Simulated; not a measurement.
# Y4In2Zn, r2SCAN with spin-orbit coupling: a self-consistent calculation at fixed positions

Program: an electronic-structure code (development build), plane waves with its own PAW datasets. The cell is a known structure type with other elements put in, at an estimated volume. It was generated, and needn't be a real material.

## Input

Lengths are in Å, energies in eV and positions fractional. Keys for the starting density, mixing and convergence are left out.

```yaml
crystal:
  lattice:
    - [0.0, 5.743155, 0.0]
    - [5.743155, 0.0, 0.0]
    - [2.871577, 2.871577, -5.742149]
  atoms:
    - { symbol: "Y", position: [0.35, 0.39, 0.74] }
    - { symbol: "Y", position: [0.61, 0.09, 0.26] }
    - { symbol: "Y", position: [0.91, 0.87, 0.74] }
    - { symbol: "Y", position: [0.13, 0.65, 0.26] }
    - { symbol: In, position: [0.75, 0.25, 0.5] }
    - { symbol: Zn, position: [0.0, 0.0, 0.0] }
    - { symbol: In, position: [0.5, 0.5, 0.0] }
kpoints:
  mp_grid: { grid: [4, 4, 3], shift: [0.0, 0.0, 0.5] }
magnetization:
  noncollinear: true
  spin_orbit: true
scf:
  occupations: { method: fermi_dirac }
hamiltonian:
  pseudopotentials: { kind: paw_fr }
  xc: r2scan
basis:
  ecutwfc: 500
```

## Result

- Free energy: -29939.4944 eV per cell, -4277.0706 eV per atom (its zero depends on the PAW datasets)
- Energy extrapolated to zero smearing: -29939.3610 eV per cell
- Valence electrons: 82
- k-points at the start of the run: 26
- Spin: spinor wavefunctions, with every site's spin moment under 0.01 μB

Electrons near each atom are the smooth valence density's integral over a sphere (radii in Å: Y 1.40, In 1.40, Zn 1.40). The spheres may overlap, only waves up to 11 Å⁻¹ are summed, and the values aren't ionic charges.

| Atom | Electrons |
|---|---|
| Y 1 | 9.09 |
| Y 2 | 9.09 |
| Y 3 | 9.09 |
| Y 4 | 9.09 |
| In 5 | 11.98 |
| Zn 6 | 11.79 |
| In 7 | 12.01 |

Long-wave Fourier components of the smooth valence density, as its integral over the cell times exp(-iG·r), in electrons:

| h k l | d, Å | Re | Im |
|---|---|---|---|
| 0 0 1 | 5.742 | 8.60 | 0.00 |
| 0 1 1 | 5.137 | 1.29 | 7.64 |
| 1 0 1 | 5.137 | 1.29 | -7.64 |
| 0 1 0 | 5.137 | 1.29 | -7.64 |
| 1 0 0 | 5.137 | 1.29 | 7.64 |
| 1 1 1 | 4.061 | 9.45 | 0.00 |
| 1 -1 0 | 4.061 | 9.45 | 0.00 |
| 1 1 0 | 3.316 | 25.4 | 22.6 |
| 1 1 2 | 3.316 | 25.4 | -22.6 |
| 1 -1 1 | 3.316 | 25.4 | 22.6 |
| 1 -1 -1 | 3.316 | 25.4 | -22.6 |
| 0 1 2 | 3.185 | -0.31 | -9.64 |
| 0 1 -1 | 3.185 | -0.31 | 9.64 |
| 1 0 2 | 3.185 | -0.31 | 9.64 |

A later search on this cell and these settings reached a state 5.7 meV per atom lower, so the state above isn't the ground state.
